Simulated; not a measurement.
# F4Se4Hg6, r2SCAN: a self-consistent calculation at fixed positions

Program: an electronic-structure code (development build), plane waves with its own PAW datasets. The cell is a known structure type with other elements put in, at an estimated volume. It was generated, and needn't be a real material.

## Input

Lengths are in Å, energies in eV and positions fractional. Keys for the starting density, mixing and convergence are left out.

```yaml
crystal:
  lattice:
    - [-4.1928, 4.1928, 4.1928]
    - [4.1928, -4.1928, 4.1928]
    - [4.1928, 4.1928, -4.1928]
  atoms:
    - { symbol: F, position: [0.08, 0.08, 0.08] }
    - { symbol: F, position: [0.5, 0.0, 0.42] }
    - { symbol: F, position: [0.42, 0.5, 0.0] }
    - { symbol: F, position: [0.0, 0.42, 0.5] }
    - { symbol: Se, position: [0.576, 0.576, 0.576] }
    - { symbol: Se, position: [0.5, 0.0, 0.924] }
    - { symbol: Se, position: [0.924, 0.5, 0.0] }
    - { symbol: Se, position: [0.0, 0.924, 0.5] }
    - { symbol: Hg, position: [0.25, 0.578, 0.328] }
    - { symbol: Hg, position: [0.75, 0.922, 0.172] }
    - { symbol: Hg, position: [0.328, 0.25, 0.578] }
    - { symbol: Hg, position: [0.172, 0.75, 0.922] }
    - { symbol: Hg, position: [0.578, 0.328, 0.25] }
    - { symbol: Hg, position: [0.922, 0.172, 0.75] }
kpoints:
  mp_grid: { grid: [3, 3, 3], shift: [0.5, 0.5, 0.5] }
magnetization:
  spin_polarized: false
scf:
  occupations: { method: gaussian, width: 0.0501 }
  lower_state_search: "off"
hamiltonian:
  pseudopotentials: { kind: paw }
  xc: r2scan
basis:
  ecutwfc: 500
```

## Result

- Free energy: -108119.1489 eV per cell, -7722.7964 eV per atom (its zero depends on the PAW datasets)
- Energy extrapolated to zero smearing: -108119.1489 eV per cell
- Valence electrons: 212
- k-points at the start of the run: 4
- Spin: not polarised

Electrons near each atom are the smooth valence density's integral over a sphere (radii in Å: F 0.96, Se 1.40, Hg 1.40). The spheres may overlap, only waves up to 11 Å⁻¹ are summed, and the values aren't ionic charges.

| Atom | Electrons |
|---|---|
| F 1 | 6.65 |
| F 2 | 6.65 |
| F 3 | 6.65 |
| F 4 | 6.65 |
| Se 5 | 15.19 |
| Se 6 | 15.19 |
| Se 7 | 15.19 |
| Se 8 | 15.19 |
| Hg 9 | 18.57 |
| Hg 10 | 18.57 |
| Hg 11 | 18.57 |
| Hg 12 | 18.57 |
| Hg 13 | 18.57 |
| Hg 14 | 18.57 |

Long-wave Fourier components of the smooth valence density, as its integral over the cell times exp(-iG·r), in electrons:

| h k l | d, Å | Re | Im |
|---|---|---|---|
| 0 0 1 | 5.929 | 0.00 | -7.75 |
| 0 1 0 | 5.929 | 0.00 | -7.75 |
| 0 1 -1 | 5.929 | 0.00 | 7.75 |
| 1 0 0 | 5.929 | 0.00 | -7.75 |
| 1 0 -1 | 5.929 | 0.00 | -7.75 |
| 1 -1 0 | 5.929 | 0.00 | 7.75 |
| 1 1 -1 | 4.193 | -40.7 | 0.00 |
| 1 -1 1 | 4.193 | -40.7 | 0.00 |
| 1 -1 -1 | 4.193 | -40.7 | 0.00 |
| 0 1 1 | 3.423 | 15.1 | 22.7 |
| 0 1 -2 | 3.423 | 15.1 | 22.7 |
| 0 2 -1 | 3.423 | -15.1 | 22.7 |
| 1 0 1 | 3.423 | 15.1 | 22.7 |
| 1 0 -2 | 3.423 | -15.1 | -22.7 |

This state isn't known to be the ground state.
